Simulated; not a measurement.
# Cd4, r2SCAN: a self-consistent calculation at fixed positions

Program: an electronic-structure code (development build), plane waves with its own PAW datasets. The cell is strained, with displaced atoms. It was generated, and needn't be a real material.

## Input

Lengths are in Å, energies in eV and positions fractional. Keys for the starting density, mixing and convergence are left out.

```yaml
crystal:
  lattice:
    - [4.540109, -2.582382, 0.026943]
    - [1.524909, 2.60238, 0.055595]
    - [3.110336, 0.086129, 5.652994]
  atoms:
    - { symbol: Cd, position: [0.19458, 0.8636, 0.254015] }
    - { symbol: Cd, position: [0.71494, 0.385164, 0.247852] }
    - { symbol: Cd, position: [0.285129, 0.621145, 0.755863] }
    - { symbol: Cd, position: [0.788746, 0.134786, 0.750321] }
kpoints:
  mp_grid: { grid: [4, 6, 3], shift: [0.0, 0.0, 0.0] }
magnetization:
  spin_polarized: false
scf:
  occupations: { method: gaussian, width: 0.019 }
  lower_state_search: "off"
hamiltonian:
  pseudopotentials: { kind: paw }
  xc: r2scan
basis:
  ecutwfc: 500
```

## Result

- Free energy: -33072.6429 eV per cell, -8268.1607 eV per atom (its zero depends on the PAW datasets)
- Energy extrapolated to zero smearing: -33072.6428 eV per cell
- Valence electrons: 80
- k-points at the start of the run: 38
- Spin: not polarised

Electrons near each atom are the smooth valence density's integral over a sphere (radii in Å: Cd 1.40). The spheres may overlap, only waves up to 11 Å⁻¹ are summed, and the values aren't ionic charges.

| Atom | Electrons |
|---|---|
| Cd 1 | 18.73 |
| Cd 2 | 18.73 |
| Cd 3 | 18.72 |
| Cd 4 | 18.73 |

Long-wave Fourier components of the smooth valence density, as its integral over the cell times exp(-iG·r), in electrons:

| h k l | d, Å | Re | Im |
|---|---|---|---|
| 0 0 1 | 5.609 | 0.48 | 0.00 |
| 1 0 1 | 4.753 | 0.36 | -1.63 |
| 1 0 0 | 4.716 | 2.42 | 0.51 |
| 1 0 2 | 3.055 | -0.05 | -0.36 |
| 1 0 -1 | 3.026 | -0.81 | 1.40 |
| 0 1 1 | 2.938 | 1.37 | 0.41 |
| 0 1 0 | 2.885 | -2.07 | 0.47 |
| 0 0 2 | 2.804 | -51.3 | 1.30 |
| 1 1 1 | 2.625 | -23.6 | -0.02 |
| 2 0 1 | 2.611 | -24.1 | -1.08 |
| 1 -1 0 | 2.597 | -24.7 | -0.84 |
| 1 1 2 | 2.412 | -39.4 | 0.21 |
| 0 1 2 | 2.390 | 0.59 | -0.35 |
| 1 -1 -1 | 2.381 | 38.0 | 1.76 |

This state isn't known to be the ground state.
